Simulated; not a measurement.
# CdInO2, BLYP: a self-consistent calculation at fixed positions

Program: an electronic-structure code (development build), plane waves with its own PAW datasets. The cell is a known structure type with other elements put in, at an estimated volume. It was generated, and needn't be a real material.

## Input

Lengths are in Å, energies in eV and positions fractional. Keys for the starting density, mixing and convergence are left out.

```yaml
crystal:
  lattice:
    - [2.944354, 1.713115, 0.0]
    - [2.944354, -1.713115, 0.0]
    - [0.128245, 0.0, -5.830724]
  atoms:
    - { symbol: Cd, position: [0.0, 0.0, 0.0] }
    - { symbol: In, position: [0.5, 0.5, 0.5] }
    - { symbol: O, position: [0.3343, 0.3343, 0.2067] }
    - { symbol: O, position: [0.6657, 0.6657, 0.7933] }
kpoints:
  mp_grid: { grid: [6, 6, 3], shift: [0.0, 0.0, 0.0] }
magnetization:
  spin_polarized: false
scf:
  occupations: { method: cold, width: 0.0157 }
  lower_state_search: "off"
hamiltonian:
  pseudopotentials: { kind: paw }
  xc: blyp
basis:
  ecutwfc: 420
```

## Result

- Free energy: -15020.4767 eV per cell, -3755.1192 eV per atom (its zero depends on the PAW datasets)
- Energy extrapolated to zero smearing: -15020.4766 eV per cell
- Valence electrons: 45
- k-points at the start of the run: 34
- Spin: not polarised

Electrons near each atom are the smooth valence density's integral over a sphere (radii in Å: Cd 1.40, In 1.40, O 0.95). The spheres may overlap, only waves up to 11 Å⁻¹ are summed, and the values aren't ionic charges.

| Atom | Electrons |
|---|---|
| Cd 1 | 18.76 |
| In 2 | 11.68 |
| O 3 | 5.66 |
| O 4 | 5.66 |

Long-wave Fourier components of the smooth valence density, as its integral over the cell times exp(-iG·r), in electrons:

| h k l | d, Å | Re | Im |
|---|---|---|---|
| 0 0 1 | 5.831 | 9.86 | 0.00 |
| 0 1 0 | 2.961 | 1.42 | 0.00 |
| 1 0 0 | 2.961 | 1.42 | 0.00 |
| 1 1 0 | 2.944 | 16.3 | 0.00 |
| 0 0 2 | 2.915 | 12.9 | 0.00 |
| 0 1 1 | 2.652 | 11.0 | 0.00 |
| 1 0 1 | 2.652 | 11.0 | 0.00 |
| 1 1 1 | 2.651 | 11.5 | 0.00 |
| 0 1 -1 | 2.629 | 24.6 | 0.00 |
| 1 0 -1 | 2.629 | 24.6 | 0.00 |
| 1 1 -1 | 2.605 | -2.34 | 0.00 |
| 1 1 2 | 2.095 | 20.6 | 0.00 |
| 0 1 2 | 2.089 | 4.69 | 0.00 |
| 1 0 2 | 2.089 | 4.69 | 0.00 |

This state isn't known to be the ground state.
